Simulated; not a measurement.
# Ba3RuNb2O9, PBE: a self-consistent calculation at fixed positions

Program: an electronic-structure code (development build), plane waves with its own PAW datasets. The cell is a known structure type with other elements put in, then strained and with its atoms displaced. It was generated, and needn't be a real material.

## Input

Lengths are in Å, energies in eV and positions fractional. Keys for the starting density, mixing and convergence are left out.

```yaml
crystal:
  lattice:
    - [5.522678, -0.008201, 0.07762]
    - [-2.768437, 5.030499, -0.059934]
    - [0.095419, -0.029985, 6.901953]
  atoms:
    - { symbol: Ba, position: [0.355291, 0.702937, 0.659748] }
    - { symbol: Ba, position: [0.673545, 0.356091, 0.348344] }
    - { symbol: Ba, position: [0.973496, 0.984956, 0.00025] }
    - { symbol: Ru, position: [0.007127, 0.001473, 0.509476] }
    - { symbol: Nb, position: [0.328361, 0.681666, 0.179377] }
    - { symbol: Nb, position: [0.6379, 0.342039, 0.813705] }
    - { symbol: O, position: [0.498461, 0.970811, 0.00774] }
    - { symbol: O, position: [0.997383, 0.494575, 0.988677] }
    - { symbol: O, position: [0.498513, 0.487388, 0.016168] }
    - { symbol: O, position: [0.164037, 0.322386, 0.334512] }
    - { symbol: O, position: [0.665849, 0.829531, 0.338843] }
    - { symbol: O, position: [0.166455, 0.823518, 0.315983] }
    - { symbol: O, position: [0.33276, 0.154422, 0.676536] }
    - { symbol: O, position: [0.823688, 0.651465, 0.673797] }
    - { symbol: O, position: [0.827661, 0.177359, 0.658261] }
kpoints:
  mp_grid: { grid: [4, 4, 3], shift: [0.5, 0.5, 0.5] }
magnetization:
  spin_polarized: false
scf:
  occupations: { method: fermi_dirac, width: 0.1449 }
  lower_state_search: "off"
hamiltonian:
  pseudopotentials: { kind: paw }
  xc: pbe
basis:
  ecutwfc: 420
```

## Result

- Free energy: -37953.0595 eV per cell, -2530.2040 eV per atom (its zero depends on the PAW datasets)
- Energy extrapolated to zero smearing: -37953.0470 eV per cell
- Valence electrons: 126
- k-points at the start of the run: 24
- Spin: not polarised

Electrons near each atom are the smooth valence density's integral over a sphere (radii in Å: Ba 1.40, Ru 1.40, Nb 1.40, O 0.95). The spheres may overlap, only waves up to 11 Å⁻¹ are summed, and the values aren't ionic charges.

| Atom | Electrons |
|---|---|
| Ba 1 | 7.48 |
| Ba 2 | 7.48 |
| Ba 3 | 7.46 |
| Ru 4 | 15.70 |
| Nb 5 | 12.61 |
| Nb 6 | 12.57 |
| O 7 | 5.78 |
| O 8 | 5.71 |
| O 9 | 5.79 |
| O 10 | 5.70 |
| O 11 | 5.76 |
| O 12 | 5.90 |
| O 13 | 5.89 |
| O 14 | 5.81 |
| O 15 | 5.76 |

Long-wave Fourier components of the smooth valence density, as its integral over the cell times exp(-iG·r), in electrons:

| h k l | d, Å | Re | Im |
|---|---|---|---|
| 0 0 1 | 6.900 | -5.47 | 0.75 |
| 0 1 0 | 5.026 | 3.50 | 2.45 |
| 1 -1 0 | 4.845 | 3.44 | -1.98 |
| 1 0 0 | 4.834 | 1.14 | 0.28 |
| 0 1 -1 | 4.079 | -28.8 | 1.31 |
| 0 1 1 | 4.046 | -0.51 | 2.33 |
| 1 -1 1 | 4.019 | 0.45 | 1.83 |
| 1 0 1 | 3.997 | -28.2 | -1.75 |
| 1 0 -1 | 3.922 | -1.05 | 0.22 |
| 1 -1 -1 | 3.913 | -28.4 | -0.50 |
| 0 0 2 | 3.450 | 0.54 | -2.39 |
| 1 -2 0 | 2.868 | 18.0 | 6.71 |
| 1 1 0 | 2.861 | 17.8 | -3.10 |
| 0 1 -2 | 2.856 | 4.02 | 2.29 |

This state isn't known to be the ground state.
